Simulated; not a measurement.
# Ba3Zn3O5, r2SCAN: a self-consistent calculation at fixed positions

Program: an electronic-structure code (development build), plane waves with its own PAW datasets. The cell is a crystal's, with a point defect. It was generated, and needn't be a real material.

## Input

Lengths are in Å, energies in eV and positions fractional. Keys for the starting density, mixing and convergence are left out.

```yaml
crystal:
  lattice:
    - [2.92156, 5.145149, 0.049855]
    - [-3.207582, 5.310284, 0.128971]
    - [-0.089529, 0.116832, 6.747606]
  atoms:
    - { symbol: Ba, position: [0.65914, 0.344973, 0.833539] }
    - { symbol: Ba, position: [0.014301, 0.654179, 0.17031] }
    - { symbol: Ba, position: [0.344679, 0.008739, 0.49573] }
    - { symbol: Zn, position: [0.488435, 0.513824, 0.335721] }
    - { symbol: Zn, position: [0.994253, 0.500679, 0.665405] }
    - { symbol: Zn, position: [0.486993, 0.002711, 0.997091] }
    - { symbol: O, position: [0.410893, 0.77224, 0.151139] }
    - { symbol: O, position: [0.804065, 0.416795, 0.493215] }
    - { symbol: O, position: [0.192171, 0.217469, 0.835936] }
    - { symbol: O, position: [0.226073, 0.580682, 0.51886] }
    - { symbol: O, position: [0.599965, 0.194971, 0.195012] }
kpoints:
  mp_grid: { grid: [4, 4, 3], shift: [0.5, 0.0, 0.5] }
magnetization:
  spin_polarized: false
scf:
  occupations: { method: fermi_dirac, width: 0.0867 }
  lower_state_search: "off"
hamiltonian:
  pseudopotentials: { kind: paw }
  xc: r2scan
basis:
  ecutwfc: 500
```

## Result

- Free energy: -30719.6285 eV per cell, -2792.6935 eV per atom (its zero depends on the PAW datasets)
- Energy extrapolated to zero smearing: -30719.6282 eV per cell
- Valence electrons: 96
- k-points at the start of the run: 24
- Spin: not polarised

Electrons near each atom are the smooth valence density's integral over a sphere (radii in Å: Ba 1.40, Zn 1.40, O 0.95). The spheres may overlap, only waves up to 11 Å⁻¹ are summed, and the values aren't ionic charges.

| Atom | Electrons |
|---|---|
| Ba 1 | 7.42 |
| Ba 2 | 7.39 |
| Ba 3 | 7.36 |
| Zn 4 | 12.30 |
| Zn 5 | 12.06 |
| Zn 6 | 11.68 |
| O 7 | 5.70 |
| O 8 | 5.70 |
| O 9 | 5.70 |
| O 10 | 5.72 |
| O 11 | 5.61 |

Long-wave Fourier components of the smooth valence density, as its integral over the cell times exp(-iG·r), in electrons:

| h k l | d, Å | Re | Im |
|---|---|---|---|
| 0 0 1 | 6.743 | -3.53 | -4.67 |
| 0 1 0 | 5.408 | -17.3 | -4.83 |
| 1 1 0 | 5.220 | -9.02 | -3.77 |
| 1 0 0 | 5.161 | -15.7 | -6.63 |
| 0 1 1 | 4.302 | 34.5 | -3.32 |
| 1 1 1 | 4.196 | -1.63 | -13.0 |
| 0 1 -1 | 4.141 | 10.2 | 0.11 |
| 1 0 -1 | 4.107 | -11.4 | -15.6 |
| 1 0 1 | 4.090 | -11.0 | 21.7 |
| 1 1 -1 | 4.062 | -15.2 | 20.6 |
| 0 0 2 | 3.372 | 2.02 | -3.26 |
| 1 2 0 | 3.097 | -15.3 | -2.96 |
| 1 -1 0 | 3.060 | -22.6 | -6.49 |
| 2 1 0 | 2.958 | -14.6 | 9.79 |

This state isn't known to be the ground state.
